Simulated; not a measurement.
# In4N4O2, r2SCAN: a self-consistent calculation at fixed positions

Program: an electronic-structure code (development build), plane waves with its own PAW datasets. The cell is a known structure type with other elements put in, then strained and with its atoms displaced. It was generated, and needn't be a real material.

## Input

Lengths are in Å, energies in eV and positions fractional. Keys for the starting density, mixing and convergence are left out.

```yaml
crystal:
  lattice:
    - [4.95576, 3.13244, 0.008049]
    - [4.952532, -3.127202, 0.037954]
    - [-0.025205, 0.026588, -5.509111]
  atoms:
    - { symbol: In, position: [0.302955, 0.033637, 0.62359] }
    - { symbol: In, position: [0.67725, 0.964723, 0.105365] }
    - { symbol: In, position: [0.990942, 0.675725, 0.622491] }
    - { symbol: In, position: [0.015363, 0.329078, 0.137336] }
    - { symbol: "N", position: [0.333331, 0.048357, 0.284174] }
    - { symbol: "N", position: [0.657371, 0.932458, 0.80419] }
    - { symbol: "N", position: [0.946961, 0.651721, 0.290719] }
    - { symbol: "N", position: [0.041228, 0.343691, 0.792757] }
    - { symbol: O, position: [0.273123, 0.728459, 0.77666] }
    - { symbol: O, position: [0.731095, 0.274673, 0.261278] }
kpoints:
  mp_grid: { grid: [4, 4, 3], shift: [0.0, 0.0, 0.5] }
magnetization:
  spin_polarized: false
scf:
  occupations: { method: fermi_dirac }
  lower_state_search: "off"
hamiltonian:
  pseudopotentials: { kind: paw }
  xc: r2scan
basis:
  ecutwfc: 500
```

## Result

- Free energy: -25109.7693 eV per cell, -2510.9769 eV per atom (its zero depends on the PAW datasets)
- Energy extrapolated to zero smearing: -25109.5903 eV per cell
- Valence electrons: 84
- k-points at the start of the run: 26
- Spin: not polarised

Electrons near each atom are the smooth valence density's integral over a sphere (radii in Å: In 1.40, N 1.02, O 0.95). The spheres may overlap, only waves up to 11 Å⁻¹ are summed, and the values aren't ionic charges.

| Atom | Electrons |
|---|---|
| In 1 | 12.10 |
| In 2 | 12.47 |
| In 3 | 12.18 |
| In 4 | 12.36 |
| N 5 | 4.89 |
| N 6 | 5.10 |
| N 7 | 4.99 |
| N 8 | 4.91 |
| O 9 | 5.59 |
| O 10 | 5.58 |

Long-wave Fourier components of the smooth valence density, as its integral over the cell times exp(-iG·r), in electrons:

| h k l | d, Å | Re | Im |
|---|---|---|---|
| 0 0 1 | 5.509 | 1.23 | 0.01 |
| 1 0 0 | 5.295 | 15.1 | -0.70 |
| 0 1 0 | 5.289 | 12.3 | 0.71 |
| 1 1 0 | 4.954 | -25.2 | -1.67 |
| 0 1 -1 | 3.840 | 16.4 | -8.74 |
| 1 0 1 | 3.823 | 13.5 | 11.0 |
| 1 0 -1 | 3.811 | -17.4 | 11.7 |
| 0 1 1 | 3.791 | -14.1 | -6.42 |
| 1 1 -1 | 3.701 | 0.23 | -0.20 |
| 1 1 1 | 3.667 | -2.43 | 1.30 |
| 1 -1 0 | 3.130 | -21.3 | -0.12 |
| 2 1 0 | 2.922 | -24.7 | -1.14 |
| 1 2 0 | 2.920 | -26.7 | -1.38 |
| 0 0 2 | 2.754 | -18.2 | -19.0 |

This state isn't known to be the ground state.
